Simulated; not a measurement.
# C2PtRb2, a composed functional: a self-consistent calculation at fixed positions

Program: an electronic-structure code (development build), plane waves with its own PAW datasets. The cell is strained, with displaced atoms. It was generated, and needn't be a real material.

## Input

Lengths are in Å, energies in eV and positions fractional. Keys for the starting density, mixing and convergence are left out.

```yaml
crystal:
  lattice:
    - [5.412791, -0.011915, 0.000656]
    - [-2.716714, 4.706364, 0.010645]
    - [0.000638, 0.01233, 5.198707]
  atoms:
    - { symbol: C, position: [0.001105, 0.998492, 0.381411] }
    - { symbol: C, position: [0.99951, 0.001887, 0.624542] }
    - { symbol: Pt, position: [0.995637, 0.994603, 0.003931] }
    - { symbol: Rb, position: [0.321347, 0.660541, 0.273319] }
    - { symbol: Rb, position: [0.671614, 0.34769, 0.724923] }
kpoints:
  mp_grid: { grid: [3, 3, 2], shift: [0, 0, 0] }
magnetization:
  spin_polarized: false
scf:
  occupations: { method: cold, width: 0.2511 }
hamiltonian:
  pseudopotentials: { kind: paw }
  xc:
    exchange: pbe
    correlation: pbe
    exx: { coeff: 0.397, omega: 0.252 }
basis:
  ecutwfc: 420
```

## Result

The hybrid ran on the mesh above. Its free energy and density were then corrected to a 4×4×4 mesh, by adding the change that a PBE run showed between the two meshes.

- Free energy: -19571.5389 eV per cell, -3914.3078 eV per atom (its zero depends on the PAW datasets)
- Valence electrons: 44
- k-points at the start of the run: 10
- Spin: not polarised

Electrons near each atom are the smooth valence density's integral over a sphere (radii in Å: C 1.06, Pt 1.40, Rb 1.40). The spheres may overlap, only waves up to 11 Å⁻¹ are summed, and the values aren't ionic charges.

| Atom | Electrons |
|---|---|
| C 1 | 4.35 |
| C 2 | 4.34 |
| Pt 3 | 17.38 |
| Rb 4 | 7.48 |
| Rb 5 | 7.48 |

Long-wave Fourier components of the smooth valence density, as its integral over the cell times exp(-iG·r), in electrons:

| h k l | d, Å | Re | Im |
|---|---|---|---|
| 0 0 1 | 5.199 | 8.30 | -0.29 |
| 0 1 0 | 4.700 | 14.4 | 0.67 |
| 1 -1 0 | 4.700 | 15.2 | -0.40 |
| 1 0 0 | 4.682 | 15.6 | 0.27 |
| 0 1 1 | 3.495 | 17.5 | 0.02 |
| 1 -1 -1 | 3.490 | 0.66 | -0.17 |
| 1 0 1 | 3.483 | 0.33 | -0.11 |
| 1 -1 1 | 3.483 | 17.7 | 0.18 |
| 0 1 -1 | 3.478 | 1.03 | 0.88 |
| 1 0 -1 | 3.474 | 17.8 | 0.73 |
| 1 -2 0 | 2.717 | 21.0 | 0.13 |
| 1 1 0 | 2.707 | 20.9 | 0.56 |
| 2 -1 0 | 2.706 | 20.9 | 0.69 |
| 0 0 2 | 2.599 | 3.25 | -0.55 |

This state isn't known to be the ground state.
